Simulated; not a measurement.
# Rb, r2SCAN: a self-consistent calculation at fixed positions

Program: an electronic-structure code (development build), plane waves with its own PAW datasets. The cell is a known structure type with other elements put in, at an estimated volume. It was generated, and needn't be a real material.

## Input

Lengths are in Å, energies in eV and positions fractional. Keys for the starting density, mixing and convergence are left out.

```yaml
crystal:
  lattice:
    - [-2.349942, 2.349942, 2.349942]
    - [2.349942, -2.349942, 2.349942]
    - [2.349942, 2.349942, -2.349942]
  atoms:
    - { symbol: Rb, position: [0.0, 0.0, 0.0] }
kpoints:
  mp_grid: { grid: [5, 5, 5], shift: [0.0, 0.0, 0.0] }
magnetization:
  spin_polarized: false
scf:
  occupations: { method: fermi_dirac }
  lower_state_search: "off"
hamiltonian:
  pseudopotentials: { kind: paw }
  xc: r2scan
basis:
  ecutwfc: 500
```

## Result

- Free energy: -3277.6307 eV per cell, -3277.6307 eV per atom (its zero depends on the PAW datasets)
- Energy extrapolated to zero smearing: -3277.6173 eV per cell
- Valence electrons: 9
- k-points at the start of the run: 10
- Spin: not polarised

Electrons near each atom are the smooth valence density's integral over a sphere (radii in Å: Rb 1.40). The spheres may overlap, only waves up to 11 Å⁻¹ are summed, and the values aren't ionic charges.

| Atom | Electrons |
|---|---|
| Rb 1 | 7.48 |

Long-wave Fourier components of the smooth valence density, as its integral over the cell times exp(-iG·r), in electrons:

| h k l | d, Å | Re | Im |
|---|---|---|---|
| 0 0 1 | 3.323 | 4.66 | 0.00 |
| 0 1 0 | 3.323 | 4.66 | 0.00 |
| 0 1 -1 | 3.323 | 4.66 | 0.00 |
| 1 0 0 | 3.323 | 4.66 | 0.00 |
| 1 0 -1 | 3.323 | 4.66 | 0.00 |
| 1 -1 0 | 3.323 | 4.66 | 0.00 |
| 1 1 -1 | 2.350 | 2.80 | 0.00 |
| 1 -1 1 | 2.350 | 2.80 | 0.00 |
| 1 -1 -1 | 2.350 | 2.80 | 0.00 |
| 0 1 1 | 1.919 | 1.62 | 0.00 |
| 0 1 -2 | 1.919 | 1.62 | 0.00 |
| 0 2 -1 | 1.919 | 1.62 | 0.00 |
| 1 0 1 | 1.919 | 1.62 | 0.00 |
| 1 0 -2 | 1.919 | 1.62 | 0.00 |

This state isn't known to be the ground state.
